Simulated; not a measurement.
# Cd4Au4Eu4, PBE: a self-consistent calculation at fixed positions

Program: an electronic-structure code (development build), plane waves with its own PAW datasets. The cell is strained, with displaced atoms. It was generated, and needn't be a real material.

## Input

Lengths are in Å, energies in eV and positions fractional. Keys for the starting density, mixing and convergence are left out.

```yaml
crystal:
  lattice:
    - [7.567147, -0.015306, 0.064171]
    - [-0.009132, 4.559841, -0.043378]
    - [0.074657, -0.084582, 8.930573]
  atoms:
    - { symbol: Cd, position: [0.147114, 0.206669, 0.06968] }
    - { symbol: Cd, position: [0.360174, 0.745727, 0.571647] }
    - { symbol: Cd, position: [0.637063, 0.230887, 0.459953] }
    - { symbol: Cd, position: [0.863484, 0.754192, 0.916796] }
    - { symbol: Au, position: [0.245892, 0.251772, 0.379382] }
    - { symbol: Au, position: [0.250212, 0.725159, 0.875449] }
    - { symbol: Au, position: [0.754243, 0.266774, 0.122055] }
    - { symbol: Au, position: [0.731611, 0.779321, 0.600373] }
    - { symbol: Eu, position: [0.062107, 0.244232, 0.675095] }
    - { symbol: Eu, position: [0.481895, 0.792009, 0.188537] }
    - { symbol: Eu, position: [0.514801, 0.230057, 0.788878] }
    - { symbol: Eu, position: [0.964962, 0.760723, 0.298919] }
kpoints:
  mp_grid: { grid: [3, 4, 2], shift: [0.5, 0.0, 0.5] }
magnetization:
  spin_polarized: false
scf:
  occupations: { method: fermi_dirac }
  lower_state_search: "off"
hamiltonian:
  pseudopotentials: { kind: paw }
  xc: pbe
basis:
  ecutwfc: 420
```

## Result

- Free energy: -120661.2178 eV per cell, -10055.1015 eV per atom (its zero depends on the PAW datasets)
- Energy extrapolated to zero smearing: -120659.4292 eV per cell
- Valence electrons: 224
- k-points at the start of the run: 12
- Spin: not polarised

Electrons near each atom are the smooth valence density's integral over a sphere (radii in Å: Cd 1.40, Au 1.40, Eu 1.40). The spheres may overlap, only waves up to 11 Å⁻¹ are summed, and the values aren't ionic charges.

| Atom | Electrons |
|---|---|
| Cd 1 | 18.75 |
| Cd 2 | 18.83 |
| Cd 3 | 18.86 |
| Cd 4 | 18.70 |
| Au 5 | 17.84 |
| Au 6 | 17.85 |
| Au 7 | 17.81 |
| Au 8 | 17.90 |
| Eu 9 | 14.70 |
| Eu 10 | 14.68 |
| Eu 11 | 14.73 |
| Eu 12 | 14.69 |

Long-wave Fourier components of the smooth valence density, as its integral over the cell times exp(-iG·r), in electrons:

| h k l | d, Å | Re | Im |
|---|---|---|---|
| 0 0 1 | 8.928 | -5.87 | 3.14 |
| 1 0 0 | 7.566 | -3.08 | -3.89 |
| 1 0 1 | 5.821 | 27.6 | -6.50 |
| 1 0 -1 | 5.725 | 20.2 | 2.89 |
| 0 1 0 | 4.559 | 11.4 | -0.03 |
| 0 0 2 | 4.464 | 11.5 | -8.51 |
| 0 1 -1 | 4.092 | 18.5 | 5.96 |
| 0 1 1 | 4.030 | -20.2 | 0.03 |
| 1 -1 0 | 3.912 | 2.79 | 2.10 |
| 1 1 0 | 3.898 | -6.41 | 1.81 |
| 1 0 2 | 3.873 | 12.9 | 11.8 |
| 1 0 -2 | 3.817 | -15.7 | -1.22 |
| 2 0 0 | 3.783 | -25.9 | -5.53 |
| 1 -1 1 | 3.616 | -2.13 | -8.14 |

This state isn't known to be the ground state.
